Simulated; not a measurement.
# PtIn, a composed functional: a self-consistent calculation at fixed positions

Program: an electronic-structure code (development build), plane waves with its own PAW datasets. The cell is a crystal's, with a point defect. It was generated, and needn't be a real material.

## Input

Lengths are in Å, energies in eV and positions fractional. Keys for the starting density, mixing and convergence are left out.

```yaml
crystal:
  lattice:
    - [-0.00336, 3.179508, 3.101845]
    - [3.280269, -0.018905, 3.117389]
    - [3.241515, 3.156298, 0.01985]
  atoms:
    - { symbol: Pt, position: [0.010538, 0.031985, 0.947197] }
    - { symbol: In, position: [0.216255, 0.255739, 0.207056] }
kpoints:
  mp_grid: { grid: [5, 5, 5], shift: [0.5, 0.0, 0.0] }
magnetization:
  spin_polarized: false
scf:
  occupations: { method: fermi_dirac }
  lower_state_search: "off"
hamiltonian:
  pseudopotentials: { kind: paw }
  xc: { exchange: r2scan, correlation: pbesol }
basis:
  ecutwfc: 500
```

## Result

- Free energy: -18170.6221 eV per cell, -9085.3110 eV per atom (its zero depends on the PAW datasets)
- Energy extrapolated to zero smearing: -18170.6077 eV per cell
- Valence electrons: 31
- k-points at the start of the run: 63
- Spin: not polarised

Electrons near each atom are the smooth valence density's integral over a sphere (radii in Å: Pt 1.40, In 1.40). The spheres may overlap, only waves up to 11 Å⁻¹ are summed, and the values aren't ionic charges.

| Atom | Electrons |
|---|---|
| Pt 1 | 16.91 |
| In 2 | 11.40 |

Long-wave Fourier components of the smooth valence density, as its integral over the cell times exp(-iG·r), in electrons:

| h k l | d, Å | Re | Im |
|---|---|---|---|
| 0 1 0 | 3.697 | 12.3 | -11.4 |
| 1 0 0 | 3.673 | 14.6 | -9.41 |
| 1 1 1 | 3.669 | 9.01 | 8.67 |
| 0 0 1 | 3.638 | 14.3 | -4.23 |
| 0 1 1 | 3.262 | 3.81 | -0.34 |
| 1 0 1 | 3.177 | 4.09 | -0.66 |
| 1 1 0 | 3.099 | 3.20 | -4.36 |
| 1 -1 0 | 2.291 | 13.5 | 2.49 |
| 1 1 2 | 2.261 | 11.5 | 6.71 |
| 1 2 1 | 2.260 | 12.9 | 1.18 |
| 1 0 -1 | 2.235 | 12.7 | -3.30 |
| 2 1 1 | 2.220 | 12.0 | 3.37 |
| 0 1 -1 | 2.217 | 11.8 | -5.53 |
| 0 2 1 | 1.966 | 5.27 | 4.10 |

This state isn't known to be the ground state.
